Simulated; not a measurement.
# S2O5Sr3Co2, PBE: a self-consistent calculation at fixed positions

Program: an electronic-structure code (development build), plane waves with its own PAW datasets. The cell is a known structure type with other elements put in, at an estimated volume. It was generated, and needn't be a real material.

## Input

Lengths are in Å, energies in eV and positions fractional. Keys for the starting density, mixing and convergence are left out.

```yaml
crystal:
  lattice:
    - [0.0, 3.871801, 0.0]
    - [3.871801, 0.0, 0.0]
    - [1.9359, 1.9359, -11.874861]
  atoms:
    - { symbol: S, position: [0.29469, 0.29469, 0.41062] }
    - { symbol: S, position: [0.70531, 0.70531, 0.58938] }
    - { symbol: O, position: [0.5, 0.5, 0.0] }
    - { symbol: Sr, position: [0.0, 0.0, 0.0] }
    - { symbol: Sr, position: [0.15723, 0.15723, 0.68554] }
    - { symbol: Sr, position: [0.84277, 0.84277, 0.31446] }
    - { symbol: Co, position: [0.4219, 0.4219, 0.1562] }
    - { symbol: Co, position: [0.5781, 0.5781, 0.8438] }
    - { symbol: O, position: [0.0899, 0.5899, 0.8202] }
    - { symbol: O, position: [0.5899, 0.0899, 0.8202] }
    - { symbol: O, position: [0.9101, 0.4101, 0.1798] }
    - { symbol: O, position: [0.4101, 0.9101, 0.1798] }
kpoints:
  mp_grid: { grid: [5, 5, 2], shift: [0.5, 0.5, 0.0] }
magnetization:
  spin_polarized: false
scf:
  occupations: { method: gaussian, width: 0.0236 }
  lower_state_search: "off"
hamiltonian:
  pseudopotentials: { kind: paw }
  xc: pbe
basis:
  ecutwfc: 420
```

## Result

- Free energy: -25531.9096 eV per cell, -2127.6591 eV per atom (its zero depends on the PAW datasets)
- Energy extrapolated to zero smearing: -25531.9071 eV per cell
- Valence electrons: 106
- k-points at the start of the run: 18
- Spin: not polarised

Electrons near each atom are the smooth valence density's integral over a sphere (radii in Å: S 1.32, O 0.95, Sr 1.40, Co 1.39). The spheres may overlap, only waves up to 11 Å⁻¹ are summed, and the values aren't ionic charges.

| Atom | Electrons |
|---|---|
| S 1 | 5.15 |
| S 2 | 5.15 |
| O 3 | 5.69 |
| Sr 4 | 7.99 |
| Sr 5 | 8.14 |
| Sr 6 | 8.14 |
| Co 7 | 17.33 |
| Co 8 | 17.33 |
| O 9 | 5.64 |
| O 10 | 5.64 |
| O 11 | 5.64 |
| O 12 | 5.64 |

Long-wave Fourier components of the smooth valence density, as its integral over the cell times exp(-iG·r), in electrons:

| h k l | d, Å | Re | Im |
|---|---|---|---|
| 0 0 1 | 11.875 | 26.7 | 0.00 |
| 0 0 2 | 5.937 | -19.3 | 0.00 |
| 0 0 3 | 3.958 | -23.6 | 0.00 |
| 0 1 0 | 3.821 | -18.8 | 0.00 |
| 0 1 1 | 3.821 | -18.8 | 0.00 |
| 1 0 0 | 3.821 | -18.8 | 0.00 |
| 1 0 1 | 3.821 | -18.8 | 0.00 |
| 0 1 -1 | 3.478 | -7.95 | 0.00 |
| 1 0 -1 | 3.478 | -7.95 | 0.00 |
| 0 1 2 | 3.478 | -7.96 | 0.00 |
| 1 0 2 | 3.478 | -7.96 | 0.00 |
| 0 1 3 | 3.001 | 16.2 | 0.00 |
| 0 1 -2 | 3.001 | 16.1 | 0.00 |
| 1 0 3 | 3.001 | 16.2 | 0.00 |

This state isn't known to be the ground state.
